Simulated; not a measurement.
# Ba2CaSbO6, PBE: a self-consistent calculation at fixed positions

Program: an electronic-structure code (development build), plane waves with its own PAW datasets. The cell is a known structure type with other elements put in, then strained and with its atoms displaced. It was generated, and needn't be a real material.

## Input

Lengths are in Å, energies in eV and positions fractional. Keys for the starting density, mixing and convergence are left out.

```yaml
crystal:
  lattice:
    - [0.021539, 4.365531, 4.337771]
    - [4.377095, -0.045365, 4.404675]
    - [4.325872, 4.381212, 0.005858]
  atoms:
    - { symbol: Ba, position: [0.239016, 0.232027, 0.246971] }
    - { symbol: Ba, position: [0.74616, 0.754785, 0.766654] }
    - { symbol: Ca, position: [0.988121, 0.018136, 0.989905] }
    - { symbol: Sb, position: [0.519396, 0.421482, 0.555555] }
    - { symbol: O, position: [0.769526, 0.291651, 0.235299] }
    - { symbol: O, position: [0.325931, 0.73985, 0.291664] }
    - { symbol: O, position: [0.238701, 0.721647, 0.6991] }
    - { symbol: O, position: [0.787977, 0.261144, 0.708445] }
    - { symbol: O, position: [0.25588, 0.224793, 0.756589] }
    - { symbol: O, position: [0.711346, 0.731621, 0.286314] }
kpoints:
  mp_grid: { grid: [4, 4, 4], shift: [0.0, 0.0, 0.0] }
magnetization:
  spin_polarized: false
scf:
  occupations: { method: fermi_dirac }
  lower_state_search: "off"
hamiltonian:
  pseudopotentials: { kind: paw }
  xc: pbe
basis:
  ecutwfc: 420
```

## Result

- Free energy: -23610.3189 eV per cell, -2361.0319 eV per atom (its zero depends on the PAW datasets)
- Energy extrapolated to zero smearing: -23610.2269 eV per cell
- Valence electrons: 81
- k-points at the start of the run: 36
- Spin: not polarised

Electrons near each atom are the smooth valence density's integral over a sphere (radii in Å: Ba 1.40, Ca 1.40, Sb 1.40, O 0.95). The spheres may overlap, only waves up to 11 Å⁻¹ are summed, and the values aren't ionic charges.

| Atom | Electrons |
|---|---|
| Ba 1 | 7.34 |
| Ba 2 | 7.33 |
| Ca 3 | 8.78 |
| Sb 4 | 13.70 |
| O 5 | 5.65 |
| O 6 | 5.53 |
| O 7 | 5.60 |
| O 8 | 5.73 |
| O 9 | 5.67 |
| O 10 | 5.52 |

Long-wave Fourier components of the smooth valence density, as its integral over the cell times exp(-iG·r), in electrons:

| h k l | d, Å | Re | Im |
|---|---|---|---|
| 0 1 0 | 5.107 | -4.68 | -6.28 |
| 1 1 1 | 5.037 | -14.1 | 0.39 |
| 0 0 1 | 5.027 | -7.64 | 4.28 |
| 1 0 0 | 5.004 | -5.31 | 2.35 |
| 1 0 1 | 4.396 | 17.5 | 0.96 |
| 1 1 0 | 4.367 | 16.0 | -4.31 |
| 0 1 1 | 4.340 | 18.0 | -0.43 |
| 0 1 -1 | 3.120 | 10.3 | 1.61 |
| 1 2 1 | 3.104 | 12.7 | -1.58 |
| 1 -1 0 | 3.099 | 11.6 | -1.35 |
| 1 1 2 | 3.078 | 15.6 | -2.57 |
| 2 1 1 | 3.077 | 14.2 | 4.89 |
| 1 0 -1 | 3.053 | 12.2 | -0.47 |
| 1 -1 1 | 2.665 | 4.33 | 6.38 |

This state isn't known to be the ground state.
